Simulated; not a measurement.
# Si4Sn2Zn10, r2SCAN: a self-consistent calculation at fixed positions

Program: an electronic-structure code (development build), plane waves with its own PAW datasets. The cell is a known structure type with other elements put in, at an estimated volume. It was generated, and needn't be a real material.

## Input

Lengths are in Å, energies in eV and positions fractional. Keys for the starting density, mixing and convergence are left out.

```yaml
crystal:
  lattice:
    - [4.193951, 0.0, 0.0]
    - [2.096976, -7.745128, 0.0]
    - [0.0, 0.0, -8.475976]
  atoms:
    - { symbol: Si, position: [0.79454, 0.41092, 0.75] }
    - { symbol: Si, position: [0.20546, 0.58908, 0.25] }
    - { symbol: Si, position: [0.0, 0.0, 0.0] }
    - { symbol: Si, position: [0.0, 0.0, 0.5] }
    - { symbol: Sn, position: [0.44396, 0.11208, 0.75] }
    - { symbol: Sn, position: [0.55604, 0.88792, 0.25] }
    - { symbol: Zn, position: [0.18546, 0.62908, 0.8919] }
    - { symbol: Zn, position: [0.81454, 0.37092, 0.3919] }
    - { symbol: Zn, position: [0.81454, 0.37092, 0.1081] }
    - { symbol: Zn, position: [0.18546, 0.62908, 0.6081] }
    - { symbol: Zn, position: [0.34409, 0.31182, 0.98378] }
    - { symbol: Zn, position: [0.65591, 0.68818, 0.48378] }
    - { symbol: Zn, position: [0.65591, 0.68818, 0.01622] }
    - { symbol: Zn, position: [0.34409, 0.31182, 0.51622] }
    - { symbol: Zn, position: [0.60342, 0.79316, 0.75] }
    - { symbol: Zn, position: [0.39658, 0.20684, 0.25] }
kpoints:
  mp_grid: { grid: [5, 3, 2], shift: [0.5, 0.5, 0.5] }
magnetization:
  spin_polarized: false
scf:
  occupations: { method: gaussian, width: 0.0669 }
  lower_state_search: "off"
hamiltonian:
  pseudopotentials: { kind: paw }
  xc: r2scan
basis:
  ecutwfc: 500
```

## Result

- Free energy: -47881.6094 eV per cell, -2992.6006 eV per atom (its zero depends on the PAW datasets)
- Energy extrapolated to zero smearing: -47881.6007 eV per cell
- Valence electrons: 164
- k-points at the start of the run: 8
- Spin: not polarised

Electrons near each atom are the smooth valence density's integral over a sphere (radii in Å: Si 1.40, Sn 1.40, Zn 1.40). The spheres may overlap, only waves up to 11 Å⁻¹ are summed, and the values aren't ionic charges.

| Atom | Electrons |
|---|---|
| Si 1 | 2.89 |
| Si 2 | 2.89 |
| Si 3 | 2.77 |
| Si 4 | 2.77 |
| Sn 5 | 12.43 |
| Sn 6 | 12.43 |
| Zn 7 | 11.47 |
| Zn 8 | 11.47 |
| Zn 9 | 11.47 |
| Zn 10 | 11.47 |
| Zn 11 | 11.57 |
| Zn 12 | 11.57 |
| Zn 13 | 11.57 |
| Zn 14 | 11.57 |
| Zn 15 | 11.51 |
| Zn 16 | 11.51 |

Long-wave Fourier components of the smooth valence density, as its integral over the cell times exp(-iG·r), in electrons:

| h k l | d, Å | Re | Im |
|---|---|---|---|
| 0 1 0 | 7.745 | -21.6 | 0.00 |
| 0 1 1 | 5.718 | -17.9 | 0.00 |
| 0 1 -1 | 5.718 | 17.9 | 0.00 |
| 0 0 2 | 4.238 | 6.47 | 0.00 |
| 1 0 0 | 4.048 | -35.9 | 0.00 |
| 1 1 0 | 4.048 | -35.9 | 0.00 |
| 0 2 0 | 3.873 | -37.1 | 0.00 |
| 0 1 2 | 3.718 | -32.8 | 0.00 |
| 0 1 -2 | 3.718 | -32.8 | 0.00 |
| 1 0 1 | 3.653 | 16.8 | 0.00 |
| 1 0 -1 | 3.653 | -16.8 | 0.00 |
| 1 1 1 | 3.653 | -16.7 | 0.00 |
| 1 1 -1 | 3.653 | 16.7 | 0.00 |
| 0 2 1 | 3.522 | 26.4 | 0.00 |

This state isn't known to be the ground state.
